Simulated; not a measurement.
# Li4Pr2, a composed functional: a self-consistent calculation at fixed positions

Program: an electronic-structure code (development build), plane waves with its own PAW datasets. The cell is a known structure type with other elements put in, at an estimated volume. It was generated, and needn't be a real material.

## Input

Lengths are in Å, energies in eV and positions fractional. Keys for the starting density, mixing and convergence are left out.

```yaml
crystal:
  lattice:
    - [0.0, 4.52582, 4.52582]
    - [4.52582, 0.0, 4.52582]
    - [4.52582, 4.52582, 0.0]
  atoms:
    - { symbol: Li, position: [0.625, 0.625, 0.625] }
    - { symbol: Li, position: [0.125, 0.625, 0.625] }
    - { symbol: Li, position: [0.625, 0.625, 0.125] }
    - { symbol: Li, position: [0.625, 0.125, 0.625] }
    - { symbol: Pr, position: [0.0, 0.0, 0.0] }
    - { symbol: Pr, position: [0.25, 0.25, 0.25] }
kpoints:
  mp_grid: { grid: [4, 4, 4], shift: [0.0, 0.0, 0.0] }
magnetization:
  spin_polarized: false
scf:
  occupations: { method: fermi_dirac }
  lower_state_search: "off"
hamiltonian:
  pseudopotentials: { kind: paw }
  xc: { exchange: { rpw86: 0.39, slater: 0.61 }, correlation: lda }
basis:
  ecutwfc: 420
```

## Result

- Free energy: -14559.4837 eV per cell, -2426.5806 eV per atom (its zero depends on the PAW datasets)
- Energy extrapolated to zero smearing: -14558.8436 eV per cell
- Valence electrons: 38
- k-points at the start of the run: 8
- Spin: not polarised

Electrons near each atom are the smooth valence density's integral over a sphere (radii in Å: Li 1.40, Pr 1.40). The spheres may overlap, only waves up to 11 Å⁻¹ are summed, and the values aren't ionic charges.

| Atom | Electrons |
|---|---|
| Li 1 | 2.47 |
| Li 2 | 2.47 |
| Li 3 | 2.47 |
| Li 4 | 2.47 |
| Pr 5 | 10.36 |
| Pr 6 | 10.36 |

Long-wave Fourier components of the smooth valence density, as its integral over the cell times exp(-iG·r), in electrons:

| h k l | d, Å | Re | Im |
|---|---|---|---|
| 0 0 1 | 5.226 | 5.99 | -5.99 |
| 0 1 0 | 5.226 | 5.99 | -5.99 |
| 1 0 0 | 5.226 | 5.99 | -5.99 |
| 1 1 1 | 5.226 | 5.99 | 5.99 |
| 1 2 1 | 3.200 | 12.1 | 0.00 |
| 2 1 1 | 3.200 | 12.1 | 0.00 |
| 0 1 -1 | 3.200 | 12.1 | 0.00 |
| 1 0 -1 | 3.200 | 12.1 | 0.00 |
| 1 1 2 | 3.200 | 12.1 | 0.00 |
| 1 -1 0 | 3.200 | 12.1 | 0.00 |
| 0 1 2 | 2.729 | 7.36 | 7.36 |
| 0 2 1 | 2.729 | 7.36 | 7.36 |
| 1 0 2 | 2.729 | 7.36 | 7.36 |
| 1 1 -1 | 2.729 | 7.36 | -7.36 |

This state isn't known to be the ground state.
